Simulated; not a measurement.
# Cr2N2, PBE: a self-consistent calculation at fixed positions

Program: an electronic-structure code (development build), plane waves with its own PAW datasets. The cell is strained, with displaced atoms. It was generated, and needn't be a real material.

## Input

Lengths are in Å, energies in eV and positions fractional. Keys for the starting density, mixing and convergence are left out.

```yaml
crystal:
  lattice:
    - [-2.082097, 0.008029, 2.082203]
    - [2.103798, -0.010699, 2.103904]
    - [-0.018729, 4.225537, -0.00267]
  atoms:
    - { symbol: Cr, position: [0.008944, 0.944333, 0.012827], spin: 3, spin_axis: [1.0, 0.0, 0.0] }
    - { symbol: Cr, position: [0.49471, 0.487206, 0.509352], spin: 3, spin_axis: [-0.5, 0.86602, 0.0] }
    - { symbol: "N", position: [0.986317, 0.021038, 0.523191] }
    - { symbol: "N", position: [0.483788, 0.488841, 0.003441] }
kpoints:
  mp_grid: { grid: [6, 6, 4], shift: [0.0, 0.0, 0.0] }
magnetization:
  noncollinear: true
  spin_orbit: false
scf:
  occupations: { method: fermi_dirac }
hamiltonian:
  pseudopotentials: { kind: paw }
  xc: pbe
basis:
  ecutwfc: 420
```

## Result

- Free energy: -7525.1023 eV per cell, -1881.2756 eV per atom (its zero depends on the PAW datasets)
- Energy extrapolated to zero smearing: -7525.0723 eV per cell
- Valence electrons: 38
- k-points at the start of the run: 76
- Spin: spinor wavefunctions
- Total spin moment of the cell: about (0.0, 0.0, 0.0) μB

Electrons near each atom are the smooth valence density's integral over a sphere (radii in Å: Cr 1.40, N 1.02). The spheres may overlap, only waves up to 11 Å⁻¹ are summed, and the values aren't ionic charges. The spin moments are the program's own, under a smooth weight round each atom that overlaps its neighbours', so an atom can show some of a neighbour's spin and they needn't add up to the total.

| Atom | Electrons | Spin moment (x, y, z), μB |
|---|---|---|
| Cr 1 | 13.93 | 1.89, -1.09, 0.00 |
| Cr 2 | 13.91 | -1.90, 1.10, 0.00 |
| N 3 | 4.97 | -0.16, 0.09, 0.00 |
| N 4 | 4.99 | 0.15, -0.09, 0.00 |

Long-wave Fourier components of the smooth valence density, as its integral over the cell times exp(-iG·r), in electrons:

| h k l | d, Å | Re | Im |
|---|---|---|---|
| 0 0 1 | 4.225 | 0.02 | 0.28 |
| 0 1 0 | 2.975 | -0.56 | 1.76 |
| 1 0 0 | 2.945 | 0.00 | -0.89 |
| 0 1 -1 | 2.441 | 9.66 | 4.22 |
| 0 1 1 | 2.425 | 10.2 | 2.98 |
| 1 0 1 | 2.422 | 10.4 | -1.37 |
| 1 0 -1 | 2.410 | 10.4 | -0.07 |
| 0 0 2 | 2.113 | 18.3 | -2.70 |
| 1 1 0 | 2.093 | 18.0 | 3.07 |
| 1 -1 0 | 2.093 | 17.7 | -2.51 |
| 1 -1 1 | 1.882 | -0.68 | -2.34 |
| 1 1 -1 | 1.876 | -0.35 | 1.36 |
| 1 1 1 | 1.875 | -0.11 | 1.60 |
| 1 -1 -1 | 1.869 | -0.20 | -2.59 |

This state isn't known to be the ground state.
